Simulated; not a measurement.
# Fe2NiCu, PBE: a self-consistent calculation at fixed positions

Program: an electronic-structure code (development build), plane waves with its own PAW datasets. The cell is a known structure type with other elements put in, at an estimated volume, with no exact symmetry. It was generated, and needn't be a real material.

## Input

Lengths are in Å, energies in eV and positions fractional. Keys for the starting density, mixing and convergence are left out.

```yaml
crystal:
  lattice:
    - [3.56365801, 0.02551256, 0.03711201]
    - [0.03939783, 3.79995641, -0.09542319]
    - [0.15985616, -0.02047659, 3.6839763]
  atoms:
    - { symbol: Fe, position: [0.038500909, 0.004741338, 0.010130925], spin: 2.71, spin_axis: [-0.21405, 0.96511, -0.15079] }
    - { symbol: Ni, position: [0.97000109, 0.500931793, 0.499031119], spin: 1.36, spin_axis: [0.68439, 0.42686, 0.5911] }
    - { symbol: Cu, position: [0.493985849, 0.999586976, 0.50087417] }
    - { symbol: Fe, position: [0.504145855, 0.505001945, 0.989272842], spin: 2.71, spin_axis: [0.35526, -0.78524, -0.50714] }
kpoints:
  mp_grid: { grid: [5, 5, 5], shift: [0.5, 0.5, 0.0] }
magnetization:
  noncollinear: true
  spin_orbit: false
scf:
  occupations: { method: fermi_dirac }
hamiltonian:
  pseudopotentials: { kind: paw }
  xc: pbe
basis:
  ecutwfc: 420
```

## Result

The moments were held by a constraint that the input above leaves out: spin_locking {"lock_directions": true}.

- Free energy: -21424.7030 eV per cell, -5356.1757 eV per atom (its zero depends on the PAW datasets)
- Energy extrapolated to zero smearing: -21424.5746 eV per cell
- Valence electrons: 69
- k-points at the start of the run: 125
- Spin: spinor wavefunctions
- Total spin moment of the cell: about (0.3, 0.4, -1.6) μB

Electrons near each atom are the smooth valence density's integral over a sphere (radii in Å: Fe 1.40, Ni 1.38, Cu 1.40). The spheres may overlap, only waves up to 11 Å⁻¹ are summed, and the values aren't ionic charges. The spin moments are the program's own, under a smooth weight round each atom that overlaps its neighbours', so an atom can show some of a neighbour's spin and they needn't add up to the total.

| Atom | Electrons | Spin moment (x, y, z), μB |
|---|---|---|
| Fe 1 | 15.64 | -0.50, 2.26, -0.35 |
| Ni 2 | 17.75 | 0.01, -0.01, -0.01 |
| Cu 3 | 18.84 | 0.00, 0.05, -0.03 |
| Fe 4 | 15.66 | 0.84, -1.86, -1.20 |

Long-wave Fourier components of the smooth valence density, as its integral over the cell times exp(-iG·r), in electrons:

| h k l | d, Å | Re | Im |
|---|---|---|---|
| 0 1 0 | 3.799 | 0.96 | 0.15 |
| 0 0 1 | 3.680 | -5.41 | 0.05 |
| 1 0 0 | 3.558 | -1.56 | -0.51 |
| 0 1 -1 | 2.686 | -0.90 | 1.15 |
| 1 0 1 | 2.630 | 0.70 | -5.62 |
| 1 1 0 | 2.622 | -5.52 | -6.28 |
| 0 1 1 | 2.603 | -0.98 | -1.30 |
| 1 -1 0 | 2.573 | -5.32 | -5.02 |
| 1 0 -1 | 2.491 | 1.00 | -2.51 |
| 1 -1 1 | 2.171 | 40.6 | 0.77 |
| 1 1 1 | 2.154 | 40.2 | -0.37 |
| 1 1 -1 | 2.117 | 39.9 | -0.46 |
| 1 -1 -1 | 2.051 | 39.0 | 0.67 |
| 0 2 0 | 1.899 | 36.7 | -1.03 |
